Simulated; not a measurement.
# S4Nd2Li2, PBE +U: a self-consistent calculation at fixed positions

Program: an electronic-structure code (development build), plane waves with its own PAW datasets. The cell is a known structure type with other elements put in, at an estimated volume. It was generated, and needn't be a real material.

## Input

Lengths are in Å, energies in eV and positions fractional. Keys for the starting density, mixing and convergence are left out.

```yaml
crystal:
  lattice:
    - [0.0, 6.65247834, 0.0]
    - [-1.92040665, 1.10874639, 6.49398924]
    - [1.92040665, 1.10874639, 6.49398924]
  atoms:
    - { symbol: S, position: [0.371, 0.887, 0.887], spin: 0.0 }
    - { symbol: S, position: [0.871, 0.387, 0.387], spin: 0.0 }
    - { symbol: S, position: [0.129, 0.613, 0.613], spin: 0.0 }
    - { symbol: S, position: [0.629, 0.113, 0.113], spin: 0.0 }
    - { symbol: Nd, position: [0.0, 0.0, 0.0], spin: 3.0 }
    - { symbol: Nd, position: [0.5, 0.5, 0.5], spin: -3.0 }
    - { symbol: Li, position: [0.25, 0.25, 0.25], spin: 0.0 }
    - { symbol: Li, position: [0.75, 0.75, 0.75], spin: 0.0 }
kpoints:
  mp_grid: { grid: [3, 5, 5], shift: [0.0, 0.0, 0.0] }
magnetization:
  spin_polarized: true
scf:
  occupations: { method: fermi_dirac, width: 0.0302 }
hamiltonian:
  pseudopotentials: { kind: paw }
  xc: pbe
  hubbard:
    projectors: all-electron-ortho-atomic
    sites: [{ species: Nd, l: f, u: 5.33, j: 0.92 }]
basis:
  ecutwfc: 420
```

## Result

- Free energy: -18694.0004 eV per cell, -2336.7500 eV per atom (its zero depends on the PAW datasets)
- Energy extrapolated to zero smearing: -18694.0004 eV per cell
- Valence electrons: 58
- k-points at the start of the run: 38 (the crystal's symmetry wasn't imposed)
- Spin: collinear
- Total spin moment of the cell: about 0.0 μB

Electrons near each atom are the smooth valence density's integral over a sphere (radii in Å: S 1.32, Nd 1.40, Li 1.40). The spheres may overlap, only waves up to 11 Å⁻¹ are summed, and the values aren't ionic charges. The spin moments are the program's own, from other spheres that don't overlap.

| Atom | Electrons | Spin moment, μB |
|---|---|---|
| S 1 | 5.50 | 0.01 |
| S 2 | 5.50 | -0.01 |
| S 3 | 5.50 | -0.01 |
| S 4 | 5.50 | 0.01 |
| Nd 5 | 11.68 | 2.92 |
| Nd 6 | 11.68 | -2.92 |
| Li 7 | 2.40 | 0.00 |
| Li 8 | 2.40 | 0.00 |

Long-wave Fourier components of the smooth valence density, as its integral over the cell times exp(-iG·r), in electrons:

| h k l | d, Å | Re | Im |
|---|---|---|---|
| 0 1 1 | 6.494 | 21.1 | 0.00 |
| 1 0 1 | 3.279 | 10.0 | 0.00 |
| 1 1 0 | 3.279 | 10.0 | 0.00 |
| 2 0 0 | 3.279 | 10.0 | 0.00 |
| 0 2 2 | 3.247 | 6.46 | 0.00 |
| 1 0 -1 | 3.148 | 5.90 | 0.00 |
| 1 -1 0 | 3.148 | 5.90 | 0.00 |
| 2 1 1 | 3.148 | 5.90 | 0.00 |
| 1 1 2 | 2.747 | 24.0 | 0.00 |
| 1 2 1 | 2.747 | 24.0 | 0.00 |
| 2 -1 -1 | 2.747 | 24.0 | 0.00 |
| 1 -1 -2 | 2.530 | 4.90 | 0.00 |
| 1 -2 -1 | 2.530 | 4.90 | 0.00 |
| 2 2 2 | 2.530 | 4.90 | 0.00 |

This state isn't known to be the ground state. An open f shell has many self-consistent states, and a run often ends in a higher one.
